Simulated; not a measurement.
# Se7TeSc4Mn2, BLYP +U: a self-consistent calculation at fixed positions

Program: an electronic-structure code (development build), plane waves with its own PAW datasets. The cell is a crystal's, with a point defect. It was generated, and needn't be a real material.

## Input

Lengths are in Å, energies in eV and positions fractional. Keys for the starting density, mixing and convergence are left out.

```yaml
crystal:
  lattice:
    - [0.078025, 5.455845, 5.263415]
    - [5.654306, -0.147776, 5.489216]
    - [5.450103, 5.477443, 0.056427]
  atoms:
    - { symbol: Se, position: [0.253338, 0.254973, 0.262537] }
    - { symbol: Se, position: [0.271548, 0.739387, 0.744986] }
    - { symbol: Se, position: [0.26291, 0.257219, 0.719267] }
    - { symbol: Te, position: [0.746541, 0.275896, 0.740204] }
    - { symbol: Se, position: [0.728083, 0.263523, 0.25579] }
    - { symbol: Se, position: [0.74493, 0.746201, 0.734204] }
    - { symbol: Se, position: [0.255735, 0.724042, 0.252089] }
    - { symbol: Se, position: [0.743342, 0.741255, 0.2744] }
    - { symbol: Sc, position: [0.502113, 0.495451, 0.502498] }
    - { symbol: Sc, position: [0.000444, 0.495431, 0.509337] }
    - { symbol: Sc, position: [0.498751, 0.502654, 0.995279] }
    - { symbol: Sc, position: [0.501458, 0.007764, 0.494001] }
    - { symbol: Mn, position: [0.127003, 0.126213, 0.121717] }
    - { symbol: Mn, position: [0.87288, 0.879294, 0.869561] }
kpoints:
  mp_grid: { grid: [3, 3, 3], shift: [0.5, 0.0, 0.0] }
magnetization:
  spin_polarized: false
scf:
  occupations: { method: fermi_dirac }
  lower_state_search: "off"
hamiltonian:
  pseudopotentials: { kind: paw }
  xc: blyp
  hubbard:
    projectors: all-electron-ortho-atomic
    sites: [{ species: Mn, l: d, u_eff: 4.35 }]
total_charge: 2
basis:
  ecutwfc: 420
```

## Result

- Free energy: -61763.4269 eV per cell, -4411.6733 eV per atom (its zero depends on the PAW datasets)
- Energy extrapolated to zero smearing: -61763.3955 eV per cell
- Valence electrons: 200
- k-points at the start of the run: 14
- Spin: not polarised

Electrons near each atom are the smooth valence density's integral over a sphere (radii in Å: Se 1.40, Te 1.40, Sc 1.40, Mn 1.40). The spheres may overlap, only waves up to 11 Å⁻¹ are summed, and the values aren't ionic charges.

| Atom | Electrons |
|---|---|
| Se 1 | 15.12 |
| Se 2 | 15.12 |
| Se 3 | 15.17 |
| Te 4 | 14.44 |
| Se 5 | 15.14 |
| Se 6 | 15.13 |
| Se 7 | 15.11 |
| Se 8 | 15.09 |
| Sc 9 | 9.65 |
| Sc 10 | 9.72 |
| Sc 11 | 9.65 |
| Sc 12 | 9.57 |
| Mn 13 | 13.97 |
| Mn 14 | 14.05 |

Eigenvalues of the Hubbard occupation matrices (for one spin):

- Mn 13 3d: 0.20 0.23 0.31 0.99 0.99
- Mn 14 3d: 0.23 0.23 0.31 0.99 0.99

Long-wave Fourier components of the smooth valence density, as its integral over the cell times exp(-iG·r), in electrons:

| h k l | d, Å | Re | Im |
|---|---|---|---|
| 0 1 0 | 6.534 | -8.66 | -0.55 |
| 1 1 1 | 6.305 | 8.85 | -0.97 |
| 0 0 1 | 6.216 | -9.28 | 0.37 |
| 1 0 0 | 6.179 | -7.08 | -0.46 |
| 1 0 1 | 5.537 | 0.10 | -0.69 |
| 0 1 1 | 5.507 | -0.70 | 1.44 |
| 1 1 0 | 5.341 | -0.90 | 0.40 |
| 1 -1 0 | 3.947 | 25.4 | -0.04 |
| 1 2 1 | 3.936 | -25.6 | 0.99 |
| 0 1 -1 | 3.904 | 25.4 | 1.18 |
| 1 1 2 | 3.863 | -23.2 | 0.36 |
| 2 1 1 | 3.787 | -22.4 | -0.37 |
| 1 0 -1 | 3.739 | 22.6 | -1.19 |
| 1 -1 1 | 3.392 | 23.9 | 2.76 |

This state isn't known to be the ground state.
